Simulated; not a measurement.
# Lu2Si2O7, r2SCAN with spin-orbit coupling: a self-consistent calculation at fixed positions

Program: an electronic-structure code (development build), plane waves with its own PAW datasets. The cell is strained, with displaced atoms. It was generated, and needn't be a real material.

## Input

Lengths are in Å, energies in eV and positions fractional. Keys for the starting density, mixing and convergence are left out.

```yaml
crystal:
  lattice:
    - [3.340182, 4.361848, 0.000522]
    - [3.341413, -4.36279, -0.00183]
    - [0.967984, -0.001363, -4.553166]
  atoms:
    - { symbol: Lu, position: [0.320169, 0.687241, 0.000283] }
    - { symbol: Lu, position: [0.690529, 0.3109, 0.004751] }
    - { symbol: Si, position: [0.227849, 0.224189, 0.581955] }
    - { symbol: Si, position: [0.762362, 0.756083, 0.429089] }
    - { symbol: O, position: [0.001669, 0.996509, 0.518661] }
    - { symbol: O, position: [0.377622, 0.364168, 0.28858] }
    - { symbol: O, position: [0.620074, 0.615611, 0.714757] }
    - { symbol: O, position: [0.373082, 0.103648, 0.763244] }
    - { symbol: O, position: [0.951268, 0.632407, 0.222099] }
    - { symbol: O, position: [0.620289, 0.912484, 0.227404] }
    - { symbol: O, position: [0.06963, 0.365955, 0.798095] }
kpoints:
  mp_grid: { grid: [4, 4, 4], shift: [0.5, 0.5, 0.0] }
magnetization:
  noncollinear: true
  spin_orbit: true
scf:
  occupations: { method: fermi_dirac }
hamiltonian:
  pseudopotentials: { kind: paw_fr }
  xc: r2scan
basis:
  ecutwfc: 500
```

## Result

- Free energy: -34712.7741 eV per cell, -3155.7067 eV per atom (its zero depends on the PAW datasets)
- Energy extrapolated to zero smearing: -34712.7741 eV per cell
- Valence electrons: 100
- k-points at the start of the run: 32
- Spin: spinor wavefunctions, with every site's spin moment under 0.01 μB

Electrons near each atom are the smooth valence density's integral over a sphere (radii in Å: Lu 1.40, Si 1.40, O 0.95). The spheres may overlap, only waves up to 11 Å⁻¹ are summed, and the values aren't ionic charges.

| Atom | Electrons |
|---|---|
| Lu 1 | 23.11 |
| Lu 2 | 23.11 |
| Si 3 | 8.94 |
| Si 4 | 7.71 |
| O 5 | 5.98 |
| O 6 | 6.05 |
| O 7 | 6.10 |
| O 8 | 6.04 |
| O 9 | 5.89 |
| O 10 | 5.93 |
| O 11 | 5.92 |

Long-wave Fourier components of the smooth valence density, as the integral over the cell of the density times exp(-iG·r), in electrons:

| h k l | d, Å | Re | Im |
|---|---|---|---|
| 0 1 0 | 5.231 | -16.2 | -1.01 |
| 1 0 0 | 5.230 | -16.4 | -0.45 |
| 0 0 1 | 4.553 | 33.5 | 0.06 |
| 1 -1 0 | 4.362 | -14.2 | 0.31 |
| 0 1 1 | 3.759 | -12.0 | -0.07 |
| 1 0 1 | 3.757 | -11.7 | 0.98 |
| 1 1 0 | 3.268 | 20.6 | -0.34 |
| 1 0 -1 | 3.182 | -21.1 | -0.10 |
| 0 1 -1 | 3.181 | -23.6 | -0.67 |
| 1 -1 -1 | 3.151 | -34.4 | -0.19 |
| 1 -1 1 | 3.149 | -34.2 | 4.58 |
| 1 1 1 | 2.963 | 42.8 | -0.69 |
| 1 -2 0 | 2.657 | 27.8 | -0.21 |
| 2 -1 0 | 2.657 | 23.2 | -2.47 |

This state isn't known to be the ground state.
